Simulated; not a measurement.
# Zn2Te2N4H8, a composed functional: a self-consistent calculation at fixed positions

Program: an electronic-structure code (development build), plane waves with its own PAW datasets. The cell is strained, with displaced atoms. It was generated, and needn't be a real material.

## Input

Lengths are in Å, energies in eV and positions fractional. Keys for the starting density, mixing and convergence are left out.

```yaml
crystal:
  lattice:
    - [4.34468, -0.011952, -0.009788]
    - [-0.019548, 7.218054, -0.012701]
    - [-1.182993, -0.01006, 7.386635]
  atoms:
    - { symbol: Zn, position: [0.763005, 0.955763, 0.547895] }
    - { symbol: Zn, position: [0.235054, 0.454939, 0.448641] }
    - { symbol: Te, position: [0.784083, 0.32648, 0.627146] }
    - { symbol: Te, position: [0.215348, 0.82811, 0.373588] }
    - { symbol: "N", position: [0.8348, 0.834937, 0.815467] }
    - { symbol: "N", position: [0.171363, 0.336435, 0.180531] }
    - { symbol: H, position: [0.812675, 0.690876, 0.806288] }
    - { symbol: H, position: [0.183952, 0.184616, 0.195141] }
    - { symbol: H, position: [0.056615, 0.865251, 0.88019] }
    - { symbol: H, position: [0.942263, 0.368002, 0.119412] }
    - { symbol: "N", position: [0.605962, 0.902605, 0.932061] }
    - { symbol: "N", position: [0.394422, 0.403066, 0.069261] }
    - { symbol: H, position: [0.604264, 0.037645, 0.919134] }
    - { symbol: H, position: [0.391366, 0.540651, 0.078967] }
    - { symbol: H, position: [0.757315, 0.883802, 0.057574] }
    - { symbol: H, position: [0.246654, 0.382244, 0.942308] }
kpoints:
  mp_grid: { grid: [4, 3, 3], shift: [0.5, 0.5, 0.0] }
magnetization:
  spin_polarized: false
scf:
  occupations: { method: methfessel_paxton, width: 0.0735 }
  lower_state_search: "off"
hamiltonian:
  pseudopotentials: { kind: paw }
  xc:
    exchange: { pbe: { weight: 1.0, kappa: 0.978, mu: 0.1557 } }
    correlation: { pbe: { weight: 1.0, beta: 0.0347 } }
basis:
  ecutwfc: 420
```

## Result

- Free energy: -22140.1051 eV per cell, -1383.7566 eV per atom (its zero depends on the PAW datasets)
- Energy extrapolated to zero smearing: -22140.1051 eV per cell
- Valence electrons: 84
- k-points at the start of the run: 18
- Spin: not polarised

Electrons near each atom are the smooth valence density's integral over a sphere (radii in Å: Zn 1.40, Te 1.40, N 1.02, H 0.66). The spheres may overlap, only waves up to 11 Å⁻¹ are summed, and the values aren't ionic charges.

| Atom | Electrons |
|---|---|
| Zn 1 | 11.19 |
| Zn 2 | 11.18 |
| Te 3 | 14.14 |
| Te 4 | 14.15 |
| N 5 | 5.37 |
| N 6 | 5.37 |
| H 7 | 0.91 |
| H 8 | 0.81 |
| H 9 | 0.94 |
| H 10 | 0.89 |
| N 11 | 5.36 |
| N 12 | 5.41 |
| H 13 | 1.04 |
| H 14 | 1.01 |
| H 15 | 0.89 |
| H 16 | 0.89 |

Long-wave Fourier components of the smooth valence density, as its integral over the cell times exp(-iG·r), in electrons:

| h k l | d, Å | Re | Im |
|---|---|---|---|
| 0 0 1 | 7.384 | -24.1 | -0.16 |
| 0 1 0 | 7.218 | 0.13 | -0.06 |
| 0 1 -1 | 5.171 | -4.55 | -4.91 |
| 0 1 1 | 5.152 | 4.06 | 4.92 |
| 1 0 0 | 4.288 | 5.16 | -0.05 |
| 1 0 -1 | 3.997 | 22.1 | -0.20 |
| 1 -1 0 | 3.696 | -4.21 | 15.9 |
| 0 0 2 | 3.692 | 15.4 | 0.19 |
| 1 1 0 | 3.677 | 4.19 | 16.1 |
| 0 2 0 | 3.609 | 2.44 | 42.9 |
| 1 -1 -1 | 3.502 | 13.5 | -2.24 |
| 1 1 -1 | 3.491 | -13.6 | -2.48 |
| 1 0 1 | 3.474 | -37.2 | -0.06 |
| 0 1 -2 | 3.292 | 23.9 | -7.69 |

This state isn't known to be the ground state.
